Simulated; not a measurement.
# Sb2Mn2Eu, PBE: a self-consistent calculation at fixed positions

Program: an electronic-structure code (development build), plane waves with its own PAW datasets. The cell matches entry 1525185 of the Crystallography Open Database, at 1.028 times its volume per atom.

## Input

Lengths are in Å, energies in eV and positions fractional. Keys for the starting density, mixing and convergence are left out.

```yaml
crystal:
  lattice:
    - [4.6120804, 0.0, 0.0]
    - [-2.3060402, 3.99418273, 0.0]
    - [0.0, 0.0, 7.73053301]
  atoms:
    - { symbol: Sb, position: [0.3333, 0.6667, 0.26] }
    - { symbol: Sb, position: [0.6667, 0.3333, 0.74] }
    - { symbol: Mn, position: [0.3333, 0.6667, 0.62] }
    - { symbol: Mn, position: [0.6667, 0.3333, 0.38] }
    - { symbol: Eu, position: [0.0, 0.0, 0.0] }
kpoints:
  mp_grid: { grid: [5, 5, 3], shift: [0.0, 0.0, 0.5] }
magnetization:
  spin_polarized: true
scf:
  occupations: { method: fermi_dirac }
hamiltonian:
  pseudopotentials: { kind: paw }
  xc: pbe
basis:
  ecutwfc: 420
```

## Result

- Free energy: -29534.6554 eV per cell, -5906.9311 eV per atom (its zero depends on the PAW datasets)
- Energy extrapolated to zero smearing: -29534.6028 eV per cell
- Valence electrons: 77
- k-points at the start of the run: 38 (the crystal's symmetry wasn't imposed)
- Spin: collinear
- Total spin moment of the cell: about 6.9 μB

Electrons near each atom are the smooth valence density's integral over a sphere (radii in Å: Sb 1.40, Mn 1.40, Eu 1.40). The spheres may overlap, only waves up to 11 Å⁻¹ are summed, and the values aren't ionic charges. The spin moments are the program's own, from other spheres that don't overlap.

| Atom | Electrons | Spin moment, μB |
|---|---|---|
| Sb 1 | 13.24 | -0.01 |
| Sb 2 | 13.24 | -0.02 |
| Mn 3 | 13.94 | 4.01 |
| Mn 4 | 13.95 | -4.02 |
| Eu 5 | 14.74 | 6.80 |

Long-wave Fourier components of the smooth valence density, as its integral over the cell times exp(-iG·r), in electrons:

| h k l | d, Å | Re | Im |
|---|---|---|---|
| 0 0 1 | 7.731 | -6.93 | -0.01 |
| 0 1 0 | 3.994 | -10.9 | -0.01 |
| 1 0 0 | 3.994 | -10.9 | 0.01 |
| 1 -1 0 | 3.994 | -10.9 | -0.01 |
| 0 0 2 | 3.865 | -8.05 | -0.01 |
| 0 1 1 | 3.549 | 24.0 | -0.01 |
| 0 1 -1 | 3.549 | 15.8 | 0.00 |
| 1 0 1 | 3.549 | 15.8 | 0.00 |
| 1 0 -1 | 3.549 | 24.0 | 0.01 |
| 1 -1 1 | 3.549 | 24.0 | 0.00 |
| 1 -1 -1 | 3.549 | 15.8 | 0.00 |
| 0 1 2 | 2.778 | 31.9 | 0.01 |
| 0 1 -2 | 2.778 | 1.52 | 0.00 |
| 1 0 2 | 2.778 | 1.52 | 0.00 |

This state isn't known to be the ground state.
